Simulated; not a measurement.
# Tm2S4Cs2, PBE +U: a self-consistent calculation at fixed positions

Program: an electronic-structure code (development build), plane waves with its own PAW datasets. The cell is a known structure type with other elements put in, at an estimated volume. It was generated, and needn't be a real material.

## Input

Lengths are in Å, energies in eV and positions fractional. Keys for the starting density, mixing and convergence are left out.

```yaml
crystal:
  lattice:
    - [2.03730312, 1.17623637, 7.50076868]
    - [-2.03730312, 3.52871009, 0.0]
    - [2.03730312, 5.88118381, -7.50076868]
  atoms:
    - { symbol: Tm, position: [0.0, 0.5, 0.5], spin: 2.0 }
    - { symbol: Tm, position: [0.5, 0.5, 0.0], spin: -2.0 }
    - { symbol: S, position: [0.4642, 0.2321, 0.7679] }
    - { symbol: S, position: [0.9642, 0.2321, 0.2679] }
    - { symbol: S, position: [0.0358, 0.7679, 0.7321] }
    - { symbol: S, position: [0.5358, 0.7679, 0.2321] }
    - { symbol: Cs, position: [0.0, 0.0, 0.0] }
    - { symbol: Cs, position: [0.5, 0.0, 0.5] }
kpoints:
  mp_grid: { grid: [3, 5, 3], shift: [0.5, 0.0, 0.5] }
magnetization:
  spin_polarized: true
scf:
  occupations: { method: fermi_dirac }
hamiltonian:
  pseudopotentials: { kind: paw }
  xc: pbe
  hubbard:
    projectors: all-electron-ortho-atomic
    sites:
      - { species: Tm, l: f, u_eff: 5.64 }
      - { species: S, l: p, u_eff: 0.0 }
    v: [{ species: [Tm, S], l: [f, p], v: 0.27, r_cut: 3.33 }]
basis:
  ecutwfc: 420
```

## Result

- Free energy: -40784.6002 eV per cell, -5098.0750 eV per atom (its zero depends on the PAW datasets)
- Energy extrapolated to zero smearing: -40784.5979 eV per cell
- Valence electrons: 88
- k-points at the start of the run: 23
- Spin: collinear
- Total spin moment of the cell: about 0.0 μB

Electrons near each atom are the smooth valence density's integral over a sphere (radii in Å: Tm 1.40, S 1.32, Cs 1.40). The spheres may overlap, only waves up to 11 Å⁻¹ are summed, and the values aren't ionic charges. The spin moments are the program's own, from other spheres that don't overlap.

| Atom | Electrons | Spin moment, μB |
|---|---|---|
| Tm 1 | 20.62 | 1.93 |
| Tm 2 | 20.62 | -1.93 |
| S 3 | 5.38 | -0.01 |
| S 4 | 5.38 | 0.01 |
| S 5 | 5.38 | 0.01 |
| S 6 | 5.38 | -0.01 |
| Cs 7 | 6.74 | 0.00 |
| Cs 8 | 6.74 | 0.00 |

Long-wave Fourier components of the smooth valence density, as its integral over the cell times exp(-iG·r), in electrons:

| h k l | d, Å | Re | Im |
|---|---|---|---|
| 1 0 -1 | 7.501 | -34.8 | 0.00 |
| 2 0 -2 | 3.750 | 31.9 | 0.00 |
| 1 0 1 | 3.486 | -24.2 | 0.00 |
| 0 1 0 | 3.486 | -24.2 | 0.00 |
| 0 1 2 | 3.486 | -24.2 | 0.00 |
| 0 0 2 | 3.367 | 27.9 | 0.00 |
| 1 -1 -1 | 3.367 | 27.9 | 0.00 |
| 1 1 1 | 3.367 | 27.9 | 0.00 |
| 2 0 0 | 2.989 | 46.7 | 0.00 |
| 1 -1 -3 | 2.989 | 46.7 | 0.00 |
| 1 1 -1 | 2.989 | 46.7 | 0.00 |
| 1 0 -3 | 2.777 | -19.7 | 0.00 |
| 2 -1 -2 | 2.777 | -19.7 | 0.00 |
| 2 1 0 | 2.777 | -19.7 | 0.00 |

This state isn't known to be the ground state. An open f shell has many self-consistent states, and a run often ends in a higher one.
